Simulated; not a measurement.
# Pb2NdIO4, r2SCAN: a self-consistent calculation at fixed positions

Program: an electronic-structure code (development build), plane waves with its own PAW datasets. The cell is a slab in vacuum. It was generated, and needn't be a real material.

## Input

Lengths are in Å, energies in eV and positions fractional. Keys for the starting density, mixing and convergence are left out.

```yaml
crystal:
  lattice:
    - [3.860625, 0.0, 0.0]
    - [0.252472, 9.669983, 0.0]
    - [0.0, 0.0, 19.08184023]
  atoms:
    - { symbol: Pb, position: [0.52331, 0.739798, 0.4454497] }
    - { symbol: Pb, position: [0.519336, 0.262616, 0.44706603] }
    - { symbol: Nd, position: [0.02906, 0.006922, 0.54909565], spin: 3.0 }
    - { symbol: I, position: [0.030583, 0.501278, 0.55257909] }
    - { symbol: O, position: [0.018219, 0.846754, 0.44846883] }
    - { symbol: O, position: [0.526531, 0.850628, 0.5545503] }
    - { symbol: O, position: [0.006861, 0.147351, 0.44596948] }
    - { symbol: O, position: [0.510129, 0.149965, 0.55349782] }
kpoints:
  mp_grid: { grid: [5, 2, 1], shift: [0.0, 0.5, 0.0] }
magnetization:
  spin_polarized: true
scf:
  occupations: { method: fermi_dirac, width: 0.0173 }
hamiltonian:
  pseudopotentials: { kind: paw }
  xc: r2scan
efield:
  axis: 3
  dipole_correction: true
basis:
  ecutwfc: 500
```

## Result

- Free energy: -40989.6346 eV per cell, -5123.7043 eV per atom (its zero depends on the PAW datasets)
- Energy extrapolated to zero smearing: -40989.6346 eV per cell
- Valence electrons: 83
- k-points at the start of the run: 5
- Spin: collinear
- Total spin moment of the cell: about 1.4 μB

Electrons near each atom are the smooth valence density's integral over a sphere (radii in Å: Pb 1.40, Nd 1.40, I 1.40, O 0.95). The spheres may overlap, only waves up to 11 Å⁻¹ are summed, and the values aren't ionic charges. The spin moments are the program's own, from other spheres that don't overlap.

| Atom | Electrons | Spin moment, μB |
|---|---|---|
| Pb 1 | 11.95 | -0.02 |
| Pb 2 | 11.95 | -0.01 |
| Nd 3 | 11.40 | 2.72 |
| I 4 | 14.98 | -0.07 |
| O 5 | 5.61 | -0.30 |
| O 6 | 5.52 | -0.45 |
| O 7 | 5.61 | -0.25 |
| O 8 | 5.59 | -0.28 |

Long-wave Fourier components of the smooth valence density, as its integral over the cell times exp(-iG·r), in electrons:

| h k l | d, Å | Re | Im |
|---|---|---|---|
| 0 0 1 | 19.082 | -77.3 | 0.61 |
| 0 1 0 | 9.670 | 8.58 | -0.30 |
| 0 0 2 | 9.541 | 61.7 | -1.19 |
| 0 1 1 | 8.626 | -7.94 | -0.57 |
| 0 1 -1 | 8.626 | -8.30 | 1.19 |
| 0 1 2 | 6.792 | 6.47 | 1.26 |
| 0 1 -2 | 6.792 | 7.12 | -1.91 |
| 0 0 3 | 6.361 | -39.7 | 1.68 |
| 0 1 3 | 5.314 | -4.37 | -1.67 |
| 0 1 -3 | 5.314 | -5.18 | 2.35 |
| 0 2 0 | 4.835 | -4.26 | -0.89 |
| 0 0 4 | 4.771 | 16.0 | -2.03 |
| 0 2 1 | 4.687 | 4.11 | 14.7 |
| 0 2 -1 | 4.687 | 3.62 | -13.1 |

This state isn't known to be the ground state. An open f shell has many self-consistent states, and a run often ends in a higher one.
